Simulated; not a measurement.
# In2Co3Hf, PBE: a self-consistent calculation at fixed positions

Program: an electronic-structure code (development build), plane waves with its own PAW datasets. The cell is a known structure type with other elements put in, then strained and with its atoms displaced. It was generated, and needn't be a real material.

## Input

Lengths are in Å, energies in eV and positions fractional. Keys for the starting density, mixing and convergence are left out.

```yaml
crystal:
  lattice:
    - [2.862945, 5.005846, -0.034334]
    - [-2.905908, 5.030651, -0.045233]
    - [0.006836, -0.028816, 3.618992]
  atoms:
    - { symbol: In, position: [0.329192, 0.321259, 0.004594] }
    - { symbol: In, position: [0.669164, 0.660154, 0.998676] }
    - { symbol: Co, position: [0.511787, 0.487272, 0.494369] }
    - { symbol: Co, position: [0.51672, 0.985823, 0.481123] }
    - { symbol: Co, position: [0.996923, 0.511492, 0.509441] }
    - { symbol: Hf, position: [0.997853, 0.010086, 0.025842] }
kpoints:
  mp_grid: { grid: [4, 4, 5], shift: [0.0, 0.5, 0.5] }
magnetization:
  spin_polarized: false
scf:
  occupations: { method: cold, width: 0.0223 }
  lower_state_search: "off"
hamiltonian:
  pseudopotentials: { kind: paw }
  xc: pbe
basis:
  ecutwfc: 420
```

## Result

- Free energy: -42292.4594 eV per cell, -7048.7432 eV per atom (its zero depends on the PAW datasets)
- Energy extrapolated to zero smearing: -42292.4592 eV per cell
- Valence electrons: 103
- k-points at the start of the run: 40
- Spin: not polarised

Electrons near each atom are the smooth valence density's integral over a sphere (radii in Å: In 1.40, Co 1.39, Hf 1.40). The spheres may overlap, only waves up to 11 Å⁻¹ are summed, and the values aren't ionic charges.

| Atom | Electrons |
|---|---|
| In 1 | 11.94 |
| In 2 | 12.00 |
| Co 3 | 16.67 |
| Co 4 | 16.75 |
| Co 5 | 16.76 |
| Hf 6 | 23.48 |

Long-wave Fourier components of the smooth valence density, as its integral over the cell times exp(-iG·r), in electrons:

| h k l | d, Å | Re | Im |
|---|---|---|---|
| 0 1 0 | 5.020 | -3.34 | -0.75 |
| 1 1 0 | 5.018 | -4.33 | -0.67 |
| 1 0 0 | 4.983 | -3.16 | 3.26 |
| 0 0 1 | 3.619 | -4.74 | -4.61 |
| 1 1 -1 | 2.957 | 21.2 | 0.09 |
| 0 1 -1 | 2.951 | 22.5 | 1.99 |
| 1 0 -1 | 2.935 | 21.9 | -2.27 |
| 1 0 1 | 2.921 | 21.8 | -2.27 |
| 0 1 1 | 2.920 | 21.6 | -6.95 |
| 1 1 1 | 2.913 | 21.2 | -4.60 |
| 1 2 0 | 2.905 | 18.8 | -3.65 |
| 1 -1 0 | 2.884 | 19.0 | -0.12 |
| 2 1 0 | 2.883 | 18.8 | 0.18 |
| 0 2 0 | 2.510 | 41.9 | -0.51 |

This state isn't known to be the ground state.
